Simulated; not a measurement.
# O3TiLa, PBE +U: a self-consistent calculation at fixed positions

Program: an electronic-structure code (development build), plane waves with its own PAW datasets. The cell is strained, with displaced atoms. It was generated, and needn't be a real material.

## Input

Lengths are in Å, energies in eV and positions fractional. Keys for the starting density, mixing and convergence are left out.

```yaml
crystal:
  lattice:
    - [3.872466, 0.000155, 0.000198]
    - [0.000155, 3.872027, -1.1e-05]
    - [0.000198, -1.1e-05, 3.872359]
  atoms:
    - { symbol: O, position: [0.513645, 0.453841, 0.058373] }
    - { symbol: O, position: [0.00302, 0.54605, 0.510499] }
    - { symbol: O, position: [0.478784, 0.018827, 0.534893] }
    - { symbol: Ti, position: [0.458568, 0.483135, 0.5295], spin: 1.0 }
    - { symbol: La, position: [0.007156, 0.027032, 0.012982] }
kpoints:
  mp_grid: { grid: [5, 5, 5], shift: [0.0, 0.0, 0.0] }
magnetization:
  spin_polarized: true
scf:
  occupations: { method: fermi_dirac }
hamiltonian:
  pseudopotentials: { kind: paw }
  xc: pbe
  hubbard:
    projectors: all-electron-ortho-atomic
    sites: [{ species: Ti, l: d, u_eff: 1.93 }]
basis:
  ecutwfc: 420
```

## Result

- Free energy: -10457.7344 eV per cell, -2091.5469 eV per atom (its zero depends on the PAW datasets)
- Energy extrapolated to zero smearing: -10457.6943 eV per cell
- Valence electrons: 41
- k-points at the start of the run: 63
- Spin: collinear
- Total spin moment of the cell: about 0.6 μB

Electrons near each atom are the smooth valence density's integral over a sphere (radii in Å: O 0.95, Ti 1.40, La 1.40). The spheres may overlap, only waves up to 11 Å⁻¹ are summed, and the values aren't ionic charges. The spin moments are the program's own, from other spheres that don't overlap.

| Atom | Electrons | Spin moment, μB |
|---|---|---|
| O 1 | 5.80 | -0.01 |
| O 2 | 5.80 | -0.01 |
| O 3 | 5.81 | -0.01 |
| Ti 4 | 12.71 | 0.26 |
| La 5 | 8.25 | 0.07 |

Eigenvalues of the Hubbard occupation matrices (spin up; spin down):

- Ti 4 3d: 0.23 0.27 0.27 0.28 0.44; 0.16 0.17 0.20 0.25 0.26

Long-wave Fourier components of the smooth valence density, as the integral over the cell of the density times exp(-iG·r), in electrons:

| h k l | d, Å | Re | Im |
|---|---|---|---|
| 1 0 0 | 3.873 | -7.62 | -2.84 |
| 0 0 1 | 3.872 | -8.01 | 0.73 |
| 0 1 0 | 3.872 | -7.60 | -2.52 |
| 1 0 1 | 2.738 | 6.33 | 1.95 |
| 1 1 0 | 2.738 | 5.48 | 3.80 |
| 1 0 -1 | 2.738 | 5.16 | 3.13 |
| 0 1 -1 | 2.738 | 6.42 | -2.36 |
| 0 1 1 | 2.738 | 5.78 | -1.13 |
| 1 -1 0 | 2.738 | 5.85 | -2.30 |
| 1 1 1 | 2.236 | 6.77 | -4.22 |
| 1 -1 1 | 2.236 | 6.13 | -1.30 |
| 1 1 -1 | 2.236 | 7.20 | -1.31 |
| 1 -1 -1 | 2.236 | 6.82 | 1.31 |
| 2 0 0 | 1.936 | 13.9 | 2.33 |

This state isn't known to be the ground state.
